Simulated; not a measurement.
# PbVO3, HSE06: a self-consistent calculation at fixed positions

Program: an electronic-structure code (development build), plane waves with its own PAW datasets. The cell matches entry 4004043 of the Crystallography Open Database, at 1.042 times its volume per atom.

## Input

Lengths are in Å, energies in eV and positions fractional. Keys for the starting density, mixing and convergence are left out.

```yaml
crystal:
  lattice:
    - [3.86008584, 0.0, 0.0]
    - [0.0, 3.86008584, 0.0]
    - [0.0, 0.0, 4.76344008]
  atoms:
    - { symbol: Pb, position: [0.0, 0.0, 0.0], spin: 0.0 }
    - { symbol: V, position: [0.5, 0.5, 0.5674], spin: 2.0 }
    - { symbol: O, position: [0.5, 0.5, 0.2102], spin: 0.0 }
    - { symbol: O, position: [0.5, 0.0, 0.6915], spin: 0.0 }
    - { symbol: O, position: [0.0, 0.5, 0.6915], spin: 0.0 }
kpoints:
  mp_grid: { grid: [5, 5, 4], shift: [0, 0, 0] }
magnetization:
  spin_polarized: true
scf:
  occupations: { method: gaussian, width: 0.1604 }
hamiltonian:
  pseudopotentials: { kind: paw }
  xc: hse06
basis:
  ecutwfc: 420
```

## Result

- Free energy: -16524.9702 eV per cell, -3304.9940 eV per atom (its zero depends on the PAW datasets)
- Energy extrapolated to zero smearing: -16524.9702 eV per cell
- Valence electrons: 45
- k-points at the start of the run: 18
- Spin: collinear
- Total spin moment of the cell: about 1.0 μB

Electrons near each atom are the smooth valence density's integral over a sphere (radii in Å: Pb 1.40, V 1.40, O 0.95). The spheres may overlap, only waves up to 11 Å⁻¹ are summed, and the values aren't ionic charges. The spin moments are the program's own, from other spheres that don't overlap.

| Atom | Electrons | Spin moment, μB |
|---|---|---|
| Pb 1 | 11.85 | 0.00 |
| V 2 | 13.04 | 0.76 |
| O 3 | 5.68 | -0.09 |
| O 4 | 5.71 | 0.01 |
| O 5 | 5.71 | 0.01 |

Long-wave Fourier components of the smooth valence density, as its integral over the cell times exp(-iG·r), in electrons:

| h k l | d, Å | Re | Im |
|---|---|---|---|
| 0 0 1 | 4.763 | -1.65 | 9.11 |
| 0 1 0 | 3.860 | -5.24 | 0.00 |
| 1 0 0 | 3.860 | -5.24 | 0.00 |
| 0 1 1 | 2.999 | 13.8 | 1.00 |
| 0 1 -1 | 2.999 | 13.8 | -1.00 |
| 1 0 1 | 2.999 | 13.8 | 1.00 |
| 1 0 -1 | 2.999 | 13.8 | -1.00 |
| 1 1 0 | 2.729 | 10.0 | 0.00 |
| 1 -1 0 | 2.729 | 10.0 | 0.00 |
| 0 0 2 | 2.382 | 1.35 | -12.0 |
| 1 1 1 | 2.368 | 3.07 | -7.88 |
| 1 1 -1 | 2.368 | 3.07 | 7.88 |
| 1 -1 1 | 2.368 | 3.07 | -7.88 |
| 1 -1 -1 | 2.368 | 3.07 | 7.88 |

This state isn't known to be the ground state. A hybrid can settle in a wrong state on a partly filled d or f shell, so these values are doubtful.
